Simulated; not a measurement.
# FeGa17N18, PBE +U: a self-consistent calculation at fixed positions

Program: an electronic-structure code (development build), plane waves with its own PAW datasets. The cell is a crystal's, with a point defect. It was generated, and needn't be a real material.

## Input

Lengths are in Å, energies in eV and positions fractional. Keys for the starting density, mixing and convergence are left out.

```yaml
crystal:
  lattice:
    - [9.70110289, 0.0, 0.0]
    - [-4.85055144, 8.40140155, 0.0]
    - [0.0, 0.0, 5.22242705]
  atoms:
    - { symbol: Fe, position: [0.111111111, 0.888888889, 0.0], spin: 5.0 }
    - { symbol: Ga, position: [0.111111111, 0.222222222, 0.0] }
    - { symbol: Ga, position: [0.111111111, 0.555555556, 0.0] }
    - { symbol: Ga, position: [0.444444444, 0.888888889, 0.0] }
    - { symbol: Ga, position: [0.444444444, 0.222222222, 0.0] }
    - { symbol: Ga, position: [0.444444444, 0.555555556, 0.0] }
    - { symbol: Ga, position: [0.777777778, 0.888888889, 0.0] }
    - { symbol: Ga, position: [0.777777778, 0.222222222, 0.0] }
    - { symbol: Ga, position: [0.777777778, 0.555555556, 0.0] }
    - { symbol: Ga, position: [0.222222222, 0.777777778, 0.5] }
    - { symbol: Ga, position: [0.222222222, 0.111111111, 0.5] }
    - { symbol: Ga, position: [0.222222222, 0.444444444, 0.5] }
    - { symbol: Ga, position: [0.555555556, 0.777777778, 0.5] }
    - { symbol: Ga, position: [0.555555556, 0.111111111, 0.5] }
    - { symbol: Ga, position: [0.555555556, 0.444444444, 0.5] }
    - { symbol: Ga, position: [0.888888889, 0.777777778, 0.5] }
    - { symbol: Ga, position: [0.888888889, 0.111111111, 0.5] }
    - { symbol: Ga, position: [0.888888889, 0.444444444, 0.5] }
    - { symbol: "N", position: [0.111111111, 0.888888889, 0.379] }
    - { symbol: "N", position: [0.111111111, 0.222222222, 0.379] }
    - { symbol: "N", position: [0.111111111, 0.555555556, 0.379] }
    - { symbol: "N", position: [0.444444444, 0.888888889, 0.379] }
    - { symbol: "N", position: [0.444444444, 0.222222222, 0.379] }
    - { symbol: "N", position: [0.444444444, 0.555555556, 0.379] }
    - { symbol: "N", position: [0.777777778, 0.888888889, 0.379] }
    - { symbol: "N", position: [0.777777778, 0.222222222, 0.379] }
    - { symbol: "N", position: [0.777777778, 0.555555556, 0.379] }
    - { symbol: "N", position: [0.222222222, 0.777777778, 0.879] }
    - { symbol: "N", position: [0.222222222, 0.111111111, 0.879] }
    - { symbol: "N", position: [0.222222222, 0.444444444, 0.879] }
    - { symbol: "N", position: [0.555555556, 0.777777778, 0.879] }
    - { symbol: "N", position: [0.555555556, 0.111111111, 0.879] }
    - { symbol: "N", position: [0.555555556, 0.444444444, 0.879] }
    - { symbol: "N", position: [0.888888889, 0.777777778, 0.879] }
    - { symbol: "N", position: [0.888888889, 0.111111111, 0.879] }
    - { symbol: "N", position: [0.888888889, 0.444444444, 0.879] }
kpoints:
  mp_grid: { grid: [2, 2, 4], shift: [0.0, 0.0, 0.5] }
magnetization:
  spin_polarized: true
scf:
  occupations: { method: fermi_dirac }
hamiltonian:
  pseudopotentials: { kind: paw }
  xc: pbe
  hubbard:
    projectors: all-electron-ortho-atomic
    sites: [{ species: Fe, l: d, u_eff: 5.34 }]
basis:
  ecutwfc: 420
```

## Result

- Free energy: -75715.7313 eV per cell, -2103.2148 eV per atom (its zero depends on the PAW datasets)
- Energy extrapolated to zero smearing: -75715.7312 eV per cell
- Valence electrons: 327
- k-points at the start of the run: 4
- Spin: collinear

Electrons near each atom are the smooth valence density's integral over a sphere (radii in Å: Fe 1.40, Ga 1.40, N 1.02). The spheres may overlap, only waves up to 11 Å⁻¹ are summed, and the values aren't ionic charges. The spin moments are the program's own, from other spheres that don't overlap.

| Atom | Electrons | Spin moment, μB |
|---|---|---|
| Fe 1 | 15.88 | 3.70 |
| Ga 2 | 12.79 | 0.00 |
| Ga 3 | 12.79 | 0.00 |
| Ga 4 | 12.79 | 0.00 |
| Ga 5 | 12.79 | 0.00 |
| Ga 6 | 12.79 | 0.00 |
| Ga 7 | 12.79 | 0.00 |
| Ga 8 | 12.79 | 0.00 |
| Ga 9 | 12.79 | 0.00 |
| Ga 10 | 12.79 | 0.01 |
| Ga 11 | 12.79 | 0.01 |
| Ga 12 | 12.80 | 0.00 |
| Ga 13 | 12.80 | 0.00 |
| Ga 14 | 12.80 | 0.00 |
| Ga 15 | 12.80 | 0.00 |
| Ga 16 | 12.79 | 0.01 |
| Ga 17 | 12.80 | 0.00 |
| Ga 18 | 12.80 | 0.00 |
| N 19 | 4.98 | 0.11 |
| N 20 | 4.96 | 0.01 |
| N 21 | 4.96 | 0.01 |
| N 22 | 4.96 | 0.01 |
| N 23 | 4.96 | 0.01 |
| N 24 | 4.96 | 0.00 |
| N 25 | 4.96 | 0.01 |
| N 26 | 4.96 | 0.00 |
| N 27 | 4.96 | 0.01 |
| N 28 | 4.98 | 0.11 |
| N 29 | 4.98 | 0.11 |
| N 30 | 4.97 | 0.01 |
| N 31 | 4.97 | 0.01 |
| N 32 | 4.96 | 0.00 |
| N 33 | 4.97 | 0.01 |
| N 34 | 4.98 | 0.11 |
| N 35 | 4.96 | 0.00 |
| N 36 | 4.96 | 0.00 |

Eigenvalues of the Hubbard occupation matrices (spin up; spin down):

- Fe 1 3d: 0.99 0.99 0.99 1.00 1.00; 0.07 0.07 0.26 0.26 0.27

Long-wave Fourier components of the smooth valence density, as its integral over the cell times exp(-iG·r), in electrons:

| h k l | d, Å | Re | Im |
|---|---|---|---|
| 0 1 0 | 8.401 | 2.21 | 1.85 |
| 1 0 0 | 8.401 | 2.21 | -1.85 |
| 1 -1 0 | 8.401 | 0.50 | -2.84 |
| 0 0 1 | 5.222 | 2.71 | 0.01 |
| 1 1 0 | 4.851 | 2.66 | 0.00 |
| 1 -2 0 | 4.851 | -1.33 | -2.30 |
| 2 -1 0 | 4.851 | -1.33 | -2.30 |
| 0 1 1 | 4.435 | 1.98 | 1.67 |
| 0 1 -1 | 4.435 | 1.99 | 1.67 |
| 1 0 1 | 4.435 | 1.99 | -1.67 |
| 1 0 -1 | 4.435 | 1.98 | -1.67 |
| 1 -1 1 | 4.435 | 0.45 | -2.55 |
| 1 -1 -1 | 4.435 | 0.45 | -2.56 |
| 0 2 0 | 4.201 | 0.43 | 2.51 |

This state isn't known to be the ground state.
